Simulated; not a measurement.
# Te2Pr2, LDA: a self-consistent calculation at fixed positions

Program: an electronic-structure code (development build), plane waves with its own PAW datasets. The cell is a known structure type with other elements put in, at an estimated volume. It was generated, and needn't be a real material.

## Input

Lengths are in Å, energies in eV and positions fractional. Keys for the starting density, mixing and convergence are left out.

```yaml
crystal:
  lattice:
    - [0.0, 6.256372, 6.256372]
    - [3.128186, 0.0, 3.128186]
    - [3.128186, 3.128186, 0.0]
  atoms:
    - { symbol: Te, position: [0.25, 0.5, 0.5] }
    - { symbol: Pr, position: [0.0, 0.0, 0.0], spin: 1.37, spin_axis: [0.47619, 0.64166, 0.60126] }
    - { symbol: Te, position: [0.75, 0.5, 0.5] }
    - { symbol: Pr, position: [0.5, 0.0, 0.0], spin: 1.37, spin_axis: [0.76055, -0.38081, 0.52587] }
kpoints:
  mp_grid: { grid: [3, 5, 5], shift: [0.5, 0.0, 0.0] }
magnetization:
  noncollinear: true
  spin_orbit: false
scf:
  occupations: { method: fermi_dirac, width: 0.1011 }
hamiltonian:
  pseudopotentials: { kind: paw }
  xc: lda
basis:
  ecutwfc: 420
```

## Result

The moments were held by a constraint that the input above leaves out: spin_locking {"lock_directions": true}.

- Free energy: -27164.5918 eV per cell, -6791.1480 eV per atom (its zero depends on the PAW datasets)
- Energy extrapolated to zero smearing: -27164.2178 eV per cell
- Valence electrons: 58
- k-points at the start of the run: 24
- Spin: spinor wavefunctions
- Total spin moment of the cell: about (3.0, 0.6, 2.8) μB

Electrons near each atom are the smooth valence density's integral over a sphere (radii in Å: Te 1.40, Pr 1.40). The spheres may overlap, only waves up to 11 Å⁻¹ are summed, and the values aren't ionic charges. The spin moments are the program's own, under a smooth weight round each atom that overlaps its neighbours', so an atom can show some of a neighbour's spin and they needn't add up to the total.

| Atom | Electrons | Spin moment (x, y, z), μB |
|---|---|---|
| Te 1 | 14.32 | -0.01, 0.00, -0.01 |
| Pr 2 | 10.49 | 0.99, 1.33, 1.25 |
| Te 3 | 14.32 | -0.01, 0.00, -0.01 |
| Pr 4 | 10.49 | 1.58, -0.79, 1.09 |

Long-wave Fourier components of the smooth valence density, as its integral over the cell times exp(-iG·r), in electrons:

| h k l | d, Å | Re | Im |
|---|---|---|---|
| 0 0 1 | 3.612 | -7.65 | 0.00 |
| 0 1 0 | 3.612 | -7.65 | 0.00 |
| 2 0 0 | 3.612 | -7.65 | 0.00 |
| 2 1 1 | 3.612 | -7.65 | 0.00 |
| 0 1 1 | 3.128 | 31.4 | 0.00 |
| 2 0 1 | 3.128 | 31.4 | 0.00 |
| 2 1 0 | 3.128 | 31.4 | 0.00 |
| 0 1 -1 | 2.212 | 20.1 | 0.00 |
| 2 0 -1 | 2.212 | 20.1 | 0.00 |
| 2 1 2 | 2.212 | 20.1 | 0.00 |
| 2 -1 0 | 2.212 | 20.1 | 0.00 |
| 2 2 1 | 2.212 | 20.1 | 0.00 |
| 4 1 1 | 2.212 | 20.1 | 0.00 |
| 0 1 2 | 1.886 | -6.76 | 0.00 |

An open f shell has many self-consistent states, and a run often ends in a higher one.
